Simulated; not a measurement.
# FMg2Ga, PBE: a self-consistent calculation at fixed positions

Program: an electronic-structure code (development build), plane waves with its own PAW datasets. The cell is a known structure type with other elements put in, then strained and with its atoms displaced. It was generated, and needn't be a real material.

## Input

Lengths are in Å, energies in eV and positions fractional. Keys for the starting density, mixing and convergence are left out.

```yaml
crystal:
  lattice:
    - [0.059069, 3.477457, 3.349109]
    - [3.296975, 0.129115, 3.279063]
    - [3.362072, 3.472509, 0.064018]
  atoms:
    - { symbol: F, position: [0.490157, 0.489999, 0.497606] }
    - { symbol: Mg, position: [0.223954, 0.246593, 0.288865] }
    - { symbol: Mg, position: [0.709682, 0.745973, 0.773843] }
    - { symbol: Ga, position: [0.022168, 0.002438, 0.905961] }
kpoints:
  mp_grid: { grid: [5, 5, 5], shift: [0.0, 0.5, 0.0] }
magnetization:
  spin_polarized: false
scf:
  occupations: { method: fermi_dirac }
  lower_state_search: "off"
hamiltonian:
  pseudopotentials: { kind: paw }
  xc: pbe
basis:
  ecutwfc: 420
```

## Result

- Free energy: -8438.4285 eV per cell, -2109.6071 eV per atom (its zero depends on the PAW datasets)
- Energy extrapolated to zero smearing: -8438.3867 eV per cell
- Valence electrons: 40
- k-points at the start of the run: 63
- Spin: not polarised

Electrons near each atom are the smooth valence density's integral over a sphere (radii in Å: F 0.96, Mg 1.40, Ga 1.40). The spheres may overlap, only waves up to 11 Å⁻¹ are summed, and the values aren't ionic charges.

| Atom | Electrons |
|---|---|
| F 1 | 6.61 |
| Mg 2 | 8.88 |
| Mg 3 | 8.80 |
| Ga 4 | 12.03 |

Long-wave Fourier components of the smooth valence density, as its integral over the cell times exp(-iG·r), in electrons:

| h k l | d, Å | Re | Im |
|---|---|---|---|
| 1 1 1 | 3.939 | 4.78 | 3.59 |
| 1 0 0 | 3.850 | 3.33 | -1.97 |
| 0 0 1 | 3.841 | 1.61 | 5.79 |
| 0 1 0 | 3.744 | 4.01 | -0.54 |
| 1 0 1 | 3.407 | -0.25 | 4.55 |
| 0 1 1 | 3.298 | -0.63 | 8.26 |
| 1 1 0 | 3.280 | 0.93 | -4.15 |
| 1 1 2 | 2.415 | 21.2 | 5.45 |
| 2 1 1 | 2.412 | 24.5 | 6.29 |
| 1 0 -1 | 2.329 | 21.8 | 0.01 |
| 1 -1 0 | 2.327 | 24.5 | 1.35 |
| 1 2 1 | 2.322 | 24.0 | 4.81 |
| 0 1 -1 | 2.317 | 23.0 | -1.41 |
| 2 1 2 | 2.086 | -1.80 | 4.52 |

This state isn't known to be the ground state.
